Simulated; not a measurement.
# S2TlRu2, r2SCAN with spin-orbit coupling: a self-consistent calculation at fixed positions

Program: an electronic-structure code (development build), plane waves with its own PAW datasets. The cell is a known structure type with other elements put in, then strained and with its atoms displaced. It was generated, and needn't be a real material.

## Input

Lengths are in Å, energies in eV and positions fractional. Keys for the starting density, mixing and convergence are left out.

```yaml
crystal:
  lattice:
    - [0.103684, 3.896436, 0.00344]
    - [3.861581, 0.103684, 0.114092]
    - [1.785069, 1.994103, -6.597757]
  atoms:
    - { symbol: S, position: [0.36272, 0.349599, 0.303915] }
    - { symbol: S, position: [0.638508, 0.635854, 0.703988] }
    - { symbol: Tl, position: [0.98244, 0.005756, 0.998562] }
    - { symbol: Ru, position: [0.735436, 0.254563, 0.500468], spin: 2, spin_axis: [0.25071, 0.28007, -0.92666] }
    - { symbol: Ru, position: [0.251751, 0.755822, 0.507496], spin: 2, spin_axis: [0.25071, 0.28007, -0.92666] }
kpoints:
  mp_grid: { grid: [5, 5, 3], shift: [0.0, 0.5, 0.5] }
magnetization:
  noncollinear: true
  spin_orbit: true
scf:
  occupations: { method: fermi_dirac }
hamiltonian:
  pseudopotentials: { kind: paw_fr }
  xc: r2scan
basis:
  ecutwfc: 500
```

## Result

- Free energy: -25006.4648 eV per cell, -5001.2930 eV per atom (its zero depends on the PAW datasets)
- Energy extrapolated to zero smearing: -25006.4305 eV per cell
- Valence electrons: 57
- k-points at the start of the run: 75
- Spin: spinor wavefunctions, with every site's spin moment under 0.01 μB

Electrons near each atom are the smooth valence density's integral over a sphere (radii in Å: S 1.32, Tl 1.40, Ru 1.40). The spheres may overlap, only waves up to 11 Å⁻¹ are summed, and the values aren't ionic charges.

| Atom | Electrons |
|---|---|
| S 1 | 5.66 |
| S 2 | 5.67 |
| Tl 3 | 11.16 |
| Ru 4 | 15.51 |
| Ru 5 | 15.47 |

Long-wave Fourier components of the smooth valence density, as its integral over the cell times exp(-iG·r), in electrons:

| h k l | d, Å | Re | Im |
|---|---|---|---|
| 0 0 1 | 6.648 | -20.5 | 0.89 |
| 0 1 0 | 3.760 | 4.14 | -0.50 |
| 1 0 1 | 3.736 | 6.39 | 1.13 |
| 1 0 0 | 3.735 | 2.63 | 0.89 |
| 0 1 1 | 3.643 | 3.91 | -0.26 |
| 0 0 2 | 3.324 | 23.7 | -0.68 |
| 0 1 -1 | 2.997 | 12.0 | 0.02 |
| 1 0 2 | 2.925 | 9.59 | 0.62 |
| 1 0 -1 | 2.924 | 11.8 | 0.81 |
| 0 1 2 | 2.826 | 11.7 | -0.22 |
| 1 1 1 | 2.814 | -7.19 | 0.94 |
| 1 -1 0 | 2.668 | -7.02 | -0.60 |
| 1 1 0 | 2.632 | 22.1 | 0.53 |
| 1 1 2 | 2.553 | 20.5 | -0.16 |

This state isn't known to be the ground state.
